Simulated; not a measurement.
# Sb4Ag2Ce2, a composed functional: a self-consistent calculation at fixed positions

Program: an electronic-structure code (development build), plane waves with its own PAW datasets. The cell is disordered. It was generated, and needn't be a real material.

## Input

Lengths are in Å, energies in eV and positions fractional. Keys for the starting density, mixing and convergence are left out.

```yaml
crystal:
  lattice:
    - [6.60369, -0.059171, 0.242531]
    - [-0.439196, 6.397518, -0.413715]
    - [0.375602, 0.317324, 4.854654]
  atoms:
    - { symbol: Sb, position: [0.919941, 0.902269, 0.539314] }
    - { symbol: Sb, position: [0.652369, 0.147752, 0.791461] }
    - { symbol: Ag, position: [0.068084, 0.576141, 0.248726] }
    - { symbol: Ag, position: [0.982397, 0.161417, 0.090131] }
    - { symbol: Sb, position: [0.283749, 0.934949, 0.751164] }
    - { symbol: Sb, position: [0.834502, 0.536989, 0.81718] }
    - { symbol: Ce, position: [0.536423, 0.788389, 0.210242] }
    - { symbol: Ce, position: [0.316369, 0.431752, 0.710042] }
kpoints:
  mp_grid: { grid: [3, 3, 4], shift: [0.0, 0.0, 0.0] }
magnetization:
  spin_polarized: false
scf:
  occupations: { method: fermi_dirac }
  lower_state_search: "off"
hamiltonian:
  pseudopotentials: { kind: paw }
  xc: { exchange: { pbe: 0.54, slater: 0.46 }, correlation: pbe }
basis:
  ecutwfc: 420
```

## Result

- Free energy: -53494.4371 eV per cell, -6686.8046 eV per atom (its zero depends on the PAW datasets)
- Energy extrapolated to zero smearing: -53494.1841 eV per cell
- Valence electrons: 122
- k-points at the start of the run: 19
- Spin: not polarised

Electrons near each atom are the smooth valence density's integral over a sphere (radii in Å: Sb 1.40, Ag 1.40, Ce 1.40). The spheres may overlap, only waves up to 11 Å⁻¹ are summed, and the values aren't ionic charges.

| Atom | Electrons |
|---|---|
| Sb 1 | 13.37 |
| Sb 2 | 13.41 |
| Ag 3 | 18.18 |
| Ag 4 | 18.13 |
| Sb 5 | 13.32 |
| Sb 6 | 13.29 |
| Ce 7 | 9.39 |
| Ce 8 | 9.37 |

Long-wave Fourier components of the smooth valence density, as its integral over the cell times exp(-iG·r), in electrons:

| h k l | d, Å | Re | Im |
|---|---|---|---|
| 1 0 0 | 6.545 | 27.6 | 3.67 |
| 0 1 0 | 6.405 | 5.26 | 3.83 |
| 0 0 1 | 4.848 | 10.2 | 12.5 |
| 1 -1 0 | 4.772 | -13.8 | 4.87 |
| 1 1 0 | 4.406 | -0.58 | 2.48 |
| 1 0 1 | 4.125 | -2.57 | -14.8 |
| 0 1 1 | 3.874 | 6.32 | -5.04 |
| 0 1 -1 | 3.857 | -11.6 | -25.5 |
| 1 0 -1 | 3.701 | 8.79 | 22.3 |
| 1 -1 1 | 3.544 | 15.4 | 7.57 |
| 1 1 1 | 3.397 | 0.22 | -14.7 |
| 1 -1 -1 | 3.274 | -32.5 | 8.75 |
| 2 0 0 | 3.273 | 11.4 | 5.64 |
| 0 2 0 | 3.203 | 15.8 | -14.0 |

This state isn't known to be the ground state.
